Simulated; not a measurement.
# Pb2Pd6, PBE: a self-consistent calculation at fixed positions

Program: an electronic-structure code (development build), plane waves with its own PAW datasets. The cell matches entry 1538795 of the Crystallography Open Database, at 1.048 times its volume per atom.

## Input

Lengths are in Å, energies in eV and positions fractional. Keys for the starting density, mixing and convergence are left out.

```yaml
crystal:
  lattice:
    - [4.07719476, 0.0, 0.0]
    - [0.0, 8.15438951, 0.0]
    - [0.0, 0.0, 4.07719476]
  atoms:
    - { symbol: Pb, position: [0.0, 0.0, 0.0] }
    - { symbol: Pb, position: [0.0, 0.5, 0.0] }
    - { symbol: Pd, position: [0.0, 0.25, 0.5] }
    - { symbol: Pd, position: [0.0, 0.75, 0.5] }
    - { symbol: Pd, position: [0.5, 0.0, 0.5] }
    - { symbol: Pd, position: [0.5, 0.5, 0.5] }
    - { symbol: Pd, position: [0.5, 0.25, 0.0] }
    - { symbol: Pd, position: [0.5, 0.75, 0.0] }
kpoints:
  mp_grid: { grid: [5, 3, 5], shift: [0.0, 0.0, 0.0] }
magnetization:
  spin_polarized: false
scf:
  occupations: { method: gaussian, width: 0.0618 }
hamiltonian:
  pseudopotentials: { kind: paw }
  xc: pbe
basis:
  ecutwfc: 420
```

## Result

- Free energy: -65652.1483 eV per cell, -8206.5185 eV per atom (its zero depends on the PAW datasets)
- Energy extrapolated to zero smearing: -65652.1454 eV per cell
- Valence electrons: 136
- k-points at the start of the run: 12
- Spin: not polarised

Electrons near each atom are the smooth valence density's integral over a sphere (radii in Å: Pb 1.40, Pd 1.40). The spheres may overlap, only waves up to 11 Å⁻¹ are summed, and the values aren't ionic charges.

| Atom | Electrons |
|---|---|
| Pb 1 | 12.16 |
| Pb 2 | 12.16 |
| Pd 3 | 17.32 |
| Pd 4 | 17.32 |
| Pd 5 | 17.32 |
| Pd 6 | 17.32 |
| Pd 7 | 17.32 |
| Pd 8 | 17.32 |

Long-wave Fourier components of the smooth valence density, as its integral over the cell times exp(-iG·r), in electrons:

| h k l | d, Å | Re | Im |
|---|---|---|---|
| 0 0 1 | 4.077 | -8.96 | 0.00 |
| 1 0 0 | 4.077 | -8.96 | 0.00 |
| 0 2 0 | 4.077 | -8.96 | 0.00 |
| 1 0 1 | 2.883 | -8.24 | 0.00 |
| 1 0 -1 | 2.883 | -8.24 | 0.00 |
| 0 2 1 | 2.883 | -8.26 | 0.00 |
| 0 2 -1 | 2.883 | -8.26 | 0.00 |
| 1 2 0 | 2.883 | -8.26 | 0.00 |
| 1 -2 0 | 2.883 | -8.26 | 0.00 |
| 1 2 1 | 2.354 | 66.3 | 0.00 |
| 1 2 -1 | 2.354 | 66.3 | 0.00 |
| 1 -2 1 | 2.354 | 66.3 | 0.00 |
| 1 -2 -1 | 2.354 | 66.3 | 0.00 |
| 0 0 2 | 2.039 | 54.6 | 0.00 |

This state isn't known to be the ground state.
